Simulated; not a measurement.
# Pr2Br2Hg, a composed functional: a self-consistent calculation at fixed positions

Program: an electronic-structure code (development build), plane waves with its own PAW datasets. The cell is a known structure type with other elements put in, at an estimated volume. It was generated, and needn't be a real material.

## Input

Lengths are in Å, energies in eV and positions fractional. Keys for the starting density, mixing and convergence are left out.

```yaml
crystal:
  lattice:
    - [0.0, 4.174395, 0.0]
    - [4.174395, 0.0, 0.0]
    - [2.087197, 2.087197, -8.129084]
  atoms:
    - { symbol: Pr, position: [0.325, 0.325, 0.35] }
    - { symbol: Pr, position: [0.675, 0.675, 0.65] }
    - { symbol: Br, position: [0.147, 0.147, 0.706] }
    - { symbol: Br, position: [0.853, 0.853, 0.294] }
    - { symbol: Hg, position: [0.0, 0.0, 0.0] }
kpoints:
  mp_grid: { grid: [5, 5, 3], shift: [0.0, 0.0, 0.0] }
magnetization:
  spin_polarized: false
scf:
  occupations: { method: fermi_dirac }
  lower_state_search: standard
hamiltonian:
  pseudopotentials: { kind: paw }
  xc: { exchange: r2scan, correlation: pbe }
basis:
  ecutwfc: 500
```

## Result

- Free energy: -33305.4063 eV per cell, -6661.0813 eV per atom (its zero depends on the PAW datasets)
- Energy extrapolated to zero smearing: -33305.0841 eV per cell
- Valence electrons: 60
- k-points at the start of the run: 38 (the crystal's symmetry wasn't imposed)
- Spin: not polarised

Electrons near each atom are the smooth valence density's integral over a sphere (radii in Å: Pr 1.40, Br 1.40, Hg 1.40). The spheres may overlap, only waves up to 11 Å⁻¹ are summed, and the values aren't ionic charges.

| Atom | Electrons |
|---|---|
| Pr 1 | 10.50 |
| Pr 2 | 10.50 |
| Br 3 | 6.45 |
| Br 4 | 6.45 |
| Hg 5 | 18.80 |

Long-wave Fourier components of the smooth valence density, as its integral over the cell times exp(-iG·r), in electrons:

| h k l | d, Å | Re | Im |
|---|---|---|---|
| 0 0 1 | 8.129 | 1.91 | 0.00 |
| 0 0 2 | 4.064 | 3.67 | 0.00 |
| 0 1 0 | 4.043 | 13.2 | 0.01 |
| 1 0 0 | 4.043 | 13.2 | -0.01 |
| 0 1 1 | 4.043 | 13.2 | 0.01 |
| 1 0 1 | 4.043 | 13.2 | -0.01 |
| 0 1 -1 | 3.307 | 19.8 | -0.02 |
| 1 0 -1 | 3.307 | 19.8 | 0.02 |
| 0 1 2 | 3.307 | 19.8 | -0.02 |
| 1 0 2 | 3.307 | 19.8 | 0.02 |
| 1 -1 0 | 2.952 | 28.7 | 0.04 |
| 1 1 1 | 2.952 | 28.7 | 0.00 |
| 1 1 0 | 2.775 | 4.48 | 0.00 |
| 1 -1 1 | 2.775 | 4.48 | -0.02 |

This state isn't known to be the ground state.
